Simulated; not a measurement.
# O6F2Rb6B2, r2SCAN: a self-consistent calculation at fixed positions

Program: an electronic-structure code (development build), plane waves with its own PAW datasets. The cell is a known structure type with other elements put in, then strained and with its atoms displaced. It was generated, and needn't be a real material.

## Input

Lengths are in Å, energies in eV and positions fractional. Keys for the starting density, mixing and convergence are left out.

```yaml
crystal:
  lattice:
    - [3.890821, 2.251858, 5.819622]
    - [-3.889361, 2.252722, 5.818312]
    - [0.001478, -4.504131, 5.818793]
  atoms:
    - { symbol: O, position: [0.919196, 0.749898, 0.576928] }
    - { symbol: O, position: [0.590516, 0.917399, 0.752644] }
    - { symbol: O, position: [0.744731, 0.583101, 0.926437] }
    - { symbol: O, position: [0.08927, 0.244476, 0.406306] }
    - { symbol: O, position: [0.416001, 0.07148, 0.250987] }
    - { symbol: O, position: [0.235719, 0.418653, 0.08383] }
    - { symbol: F, position: [0.988121, 0.006022, 0.993545] }
    - { symbol: F, position: [0.48465, 0.494698, 0.505695] }
    - { symbol: Rb, position: [0.322363, 0.748504, 0.184065] }
    - { symbol: Rb, position: [0.188148, 0.313666, 0.74799] }
    - { symbol: Rb, position: [0.759091, 0.177138, 0.331176] }
    - { symbol: Rb, position: [0.687923, 0.259073, 0.802116] }
    - { symbol: Rb, position: [0.808331, 0.689215, 0.246585] }
    - { symbol: Rb, position: [0.25949, 0.800108, 0.675252] }
    - { symbol: B, position: [0.748576, 0.752296, 0.748483] }
    - { symbol: B, position: [0.257775, 0.244686, 0.24881] }
kpoints:
  mp_grid: { grid: [3, 3, 3], shift: [0.0, 0.0, 0.0] }
magnetization:
  spin_polarized: false
scf:
  occupations: { method: gaussian, width: 0.0157 }
  lower_state_search: "off"
hamiltonian:
  pseudopotentials: { kind: paw }
  xc: r2scan
basis:
  ecutwfc: 500
```

## Result

- Free energy: -25024.4431 eV per cell, -1564.0277 eV per atom (its zero depends on the PAW datasets)
- Energy extrapolated to zero smearing: -25024.4394 eV per cell
- Valence electrons: 110
- k-points at the start of the run: 14
- Spin: not polarised

Electrons near each atom are the smooth valence density's integral over a sphere (radii in Å: O 0.95, F 0.96, Rb 1.40, B 1.15). The spheres may overlap, only waves up to 11 Å⁻¹ are summed, and the values aren't ionic charges.

| Atom | Electrons |
|---|---|
| O 1 | 5.81 |
| O 2 | 5.89 |
| O 3 | 5.78 |
| O 4 | 5.86 |
| O 5 | 5.86 |
| O 6 | 5.80 |
| F 7 | 6.72 |
| F 8 | 6.75 |
| Rb 9 | 7.48 |
| Rb 10 | 7.49 |
| Rb 11 | 7.49 |
| Rb 12 | 7.48 |
| Rb 13 | 7.48 |
| Rb 14 | 7.49 |
| B 15 | 6.25 |
| B 16 | 6.50 |

Long-wave Fourier components of the smooth valence density, as its integral over the cell times exp(-iG·r), in electrons:

| h k l | d, Å | Re | Im |
|---|---|---|---|
| 0 0 1 | 6.301 | -1.16 | 0.03 |
| 1 0 0 | 6.290 | -0.30 | 0.08 |
| 0 1 0 | 6.290 | -0.06 | 0.41 |
| 1 1 1 | 5.819 | -3.49 | -0.17 |
| 1 1 0 | 5.343 | -2.19 | 0.17 |
| 1 0 1 | 5.337 | -2.25 | 0.26 |
| 0 1 1 | 5.335 | -1.82 | -0.56 |
| 0 1 -1 | 3.898 | 6.57 | 1.44 |
| 1 0 -1 | 3.898 | 8.93 | 1.61 |
| 1 -1 0 | 3.890 | 8.46 | 2.91 |
| 1 1 2 | 3.666 | 27.2 | 1.83 |
| 2 1 1 | 3.664 | 27.4 | 2.29 |
| 1 2 1 | 3.663 | 25.9 | 0.83 |
| 1 1 -1 | 3.317 | 0.05 | -3.13 |

This state isn't known to be the ground state.
